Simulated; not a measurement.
# Ti2Se, a composed functional: a self-consistent calculation at fixed positions

Program: an electronic-structure code (development build), plane waves with its own PAW datasets. The cell is a known structure type with other elements put in, then strained and with its atoms displaced. It was generated, and needn't be a real material.

## Input

Lengths are in Å, energies in eV and positions fractional. Keys for the starting density, mixing and convergence are left out.

```yaml
crystal:
  lattice:
    - [0.084192, 3.100382, 3.367692]
    - [3.300104, 0.023253, 3.428632]
    - [3.258535, 3.119753, 0.064821]
  atoms:
    - { symbol: Ti, position: [0.270861, 0.28698, 0.331077] }
    - { symbol: Ti, position: [0.731797, 0.788925, 0.752458] }
    - { symbol: Se, position: [0.99269, 0.982734, 0.032512] }
kpoints:
  mp_grid: { grid: [3, 3, 3], shift: [0, 0, 0] }
magnetization:
  spin_polarized: false
scf:
  occupations: { method: fermi_dirac }
hamiltonian:
  pseudopotentials: { kind: paw }
  xc:
    exchange: pbe
    correlation: pbe
    exx: { coeff: 0.199, omega: 0.243 }
basis:
  ecutwfc: 420
```

## Result

The hybrid ran on the mesh above. Its free energy and density were then corrected to a 5×5×5 mesh, by adding the change that a PBE run showed between the two meshes.

- Free energy: -10468.7308 eV per cell, -3489.5769 eV per atom (its zero depends on the PAW datasets)
- Valence electrons: 40
- k-points at the start of the run: 14
- Spin: not polarised

Electrons near each atom are the smooth valence density's integral over a sphere (radii in Å: Ti 1.40, Se 1.40). The spheres may overlap, only waves up to 11 Å⁻¹ are summed, and the values aren't ionic charges.

| Atom | Electrons |
|---|---|
| Ti 1 | 10.73 |
| Ti 2 | 10.68 |
| Se 3 | 15.17 |

Long-wave Fourier components of the smooth valence density, as its integral over the cell times exp(-iG·r), in electrons:

| h k l | d, Å | Re | Im |
|---|---|---|---|
| 1 1 1 | 3.792 | 17.7 | -3.64 |
| 0 1 0 | 3.753 | 12.3 | 1.30 |
| 0 0 1 | 3.698 | 7.84 | -1.37 |
| 1 0 0 | 3.666 | 10.0 | 0.57 |
| 1 1 0 | 3.364 | -3.71 | 5.70 |
| 0 1 1 | 3.235 | -1.67 | 6.11 |
| 1 0 1 | 3.098 | -2.26 | 1.93 |
| 1 2 1 | 2.377 | 17.3 | -7.02 |
| 1 0 -1 | 2.289 | 19.4 | 5.00 |
| 2 1 1 | 2.280 | 17.5 | -4.98 |
| 0 1 -1 | 2.278 | 19.2 | 2.95 |
| 1 1 2 | 2.253 | 14.9 | -8.51 |
| 1 -1 0 | 2.223 | 19.0 | 1.92 |
| 2 2 1 | 2.030 | 4.34 | 4.07 |

This state isn't known to be the ground state.
